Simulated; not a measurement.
# Os, PBE: a self-consistent calculation at fixed positions

Program: an electronic-structure code (development build), plane waves with its own PAW datasets. The cell is a known structure type with other elements put in, then strained and with its atoms displaced. It was generated, and needn't be a real material.

## Input

Lengths are in Å, energies in eV and positions fractional. Keys for the starting density, mixing and convergence are left out.

```yaml
crystal:
  lattice:
    - [-0.020982, 1.809688, 1.833718]
    - [1.86561, -0.03185, 1.844586]
    - [1.896968, 1.851915, -0.063208]
  atoms:
    - { symbol: Os, position: [0.002321, 0.981537, 0.004831] }
kpoints:
  mp_grid: { grid: [8, 8, 8], shift: [0.0, 0.5, 0.0] }
magnetization:
  spin_polarized: false
scf:
  occupations: { method: fermi_dirac }
  lower_state_search: "off"
hamiltonian:
  pseudopotentials: { kind: paw }
  xc: pbe
basis:
  ecutwfc: 420
```

## Result

- Free energy: -11384.2076 eV per cell, -11384.2076 eV per atom (its zero depends on the PAW datasets)
- Energy extrapolated to zero smearing: -11384.1952 eV per cell
- Valence electrons: 16
- k-points at the start of the run: 256
- Spin: not polarised

Electrons near each atom are the smooth valence density's integral over a sphere (radii in Å: Os 1.40). The spheres may overlap, only waves up to 11 Å⁻¹ are summed, and the values aren't ionic charges.

| Atom | Electrons |
|---|---|
| Os 1 | 15.49 |

Long-wave Fourier components of the smooth valence density, as its integral over the cell times exp(-iG·r), in electrons:

| h k l | d, Å | Re | Im |
|---|---|---|---|
| 0 0 1 | 2.211 | 6.05 | -0.18 |
| 0 1 0 | 2.163 | 5.79 | 0.68 |
| 1 0 0 | 2.145 | 5.74 | -0.08 |
| 1 1 1 | 2.114 | 5.57 | 0.40 |
| 0 1 1 | 1.891 | 4.52 | 0.39 |
| 1 1 0 | 1.869 | 4.40 | 0.45 |
| 1 0 1 | 1.846 | 4.31 | -0.19 |
| 1 0 -1 | 1.348 | 1.81 | 0.03 |
| 0 1 -1 | 1.340 | 1.76 | 0.26 |
| 1 1 2 | 1.324 | 1.69 | 0.07 |
| 1 -1 0 | 1.318 | 1.65 | -0.22 |
| 1 2 1 | 1.311 | 1.60 | 0.30 |
| 2 1 1 | 1.288 | 1.51 | 0.09 |
| 0 1 2 | 1.151 | 0.87 | 0.05 |

This state isn't known to be the ground state.
